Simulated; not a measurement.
# Sr4Fe2F2O5, LDA: a self-consistent calculation at fixed positions

Program: an electronic-structure code (development build), plane waves with its own PAW datasets. The cell is a crystal's, with a point defect. It was generated, and needn't be a real material.

## Input

Lengths are in Å, energies in eV and positions fractional. Keys for the starting density, mixing and convergence are left out.

```yaml
crystal:
  lattice:
    - [3.936361, -0.00012, 0.000525]
    - [-0.00012, 3.936825, -9.5e-05]
    - [0.001787, -0.000324, 13.412368]
  atoms:
    - { symbol: Sr, position: [0.256958, 0.273494, 0.115623] }
    - { symbol: Sr, position: [0.751259, 0.723015, 0.877528] }
    - { symbol: Sr, position: [0.242464, 0.225168, 0.395147] }
    - { symbol: Sr, position: [0.721691, 0.720125, 0.61617] }
    - { symbol: Fe, position: [0.707099, 0.698529, 0.272135] }
    - { symbol: Fe, position: [0.239827, 0.26919, 0.719628] }
    - { symbol: F, position: [0.768706, 0.706225, 0.067143] }
    - { symbol: F, position: [0.274902, 0.250526, 0.920883] }
    - { symbol: O, position: [0.256275, 0.73847, 0.241041] }
    - { symbol: O, position: [0.728121, 0.260178, 0.253065] }
    - { symbol: O, position: [0.744207, 0.2397, 0.755425] }
    - { symbol: O, position: [0.236261, 0.771234, 0.762007] }
    - { symbol: O, position: [0.75819, 0.773592, 0.415982] }
kpoints:
  mp_grid: { grid: [5, 5, 2], shift: [0.5, 0.5, 0.0] }
magnetization:
  spin_polarized: false
scf:
  occupations: { method: cold, width: 0.0312 }
  lower_state_search: "off"
hamiltonian:
  pseudopotentials: { kind: paw }
  xc: lda
total_charge: 1
basis:
  ecutwfc: 420
```

## Result

- Free energy: -26999.7171 eV per cell, -2076.9013 eV per atom (its zero depends on the PAW datasets)
- Energy extrapolated to zero smearing: -26999.7159 eV per cell
- Valence electrons: 115
- k-points at the start of the run: 26
- Spin: not polarised

Electrons near each atom are the smooth valence density's integral over a sphere (radii in Å: Sr 1.40, Fe 1.40, F 0.96, O 0.95). The spheres may overlap, only waves up to 11 Å⁻¹ are summed, and the values aren't ionic charges.

| Atom | Electrons |
|---|---|
| Sr 1 | 7.99 |
| Sr 2 | 8.03 |
| Sr 3 | 7.99 |
| Sr 4 | 8.05 |
| Fe 5 | 16.49 |
| Fe 6 | 15.71 |
| F 7 | 6.63 |
| F 8 | 6.63 |
| O 9 | 5.58 |
| O 10 | 5.61 |
| O 11 | 5.55 |
| O 12 | 5.55 |
| O 13 | 5.52 |

Long-wave Fourier components of the smooth valence density, as its integral over the cell times exp(-iG·r), in electrons:

| h k l | d, Å | Re | Im |
|---|---|---|---|
| 0 0 1 | 13.412 | 2.40 | -1.81 |
| 0 0 2 | 6.706 | -35.5 | 4.89 |
| 0 0 3 | 4.471 | 11.2 | -5.28 |
| 0 1 0 | 3.937 | -8.39 | 4.16 |
| 1 0 0 | 3.936 | -4.21 | 4.50 |
| 0 1 -1 | 3.777 | -19.3 | -5.91 |
| 0 1 1 | 3.777 | 14.2 | 0.12 |
| 1 0 1 | 3.777 | 17.1 | -0.14 |
| 1 0 -1 | 3.777 | -16.5 | -7.56 |
| 1 0 2 | 3.395 | -0.45 | 1.17 |
| 0 1 -2 | 3.395 | 6.65 | -1.12 |
| 0 1 2 | 3.395 | 1.34 | 5.10 |
| 1 0 -2 | 3.394 | 6.43 | 2.70 |
| 0 0 4 | 3.353 | 11.6 | 4.94 |

This state isn't known to be the ground state.
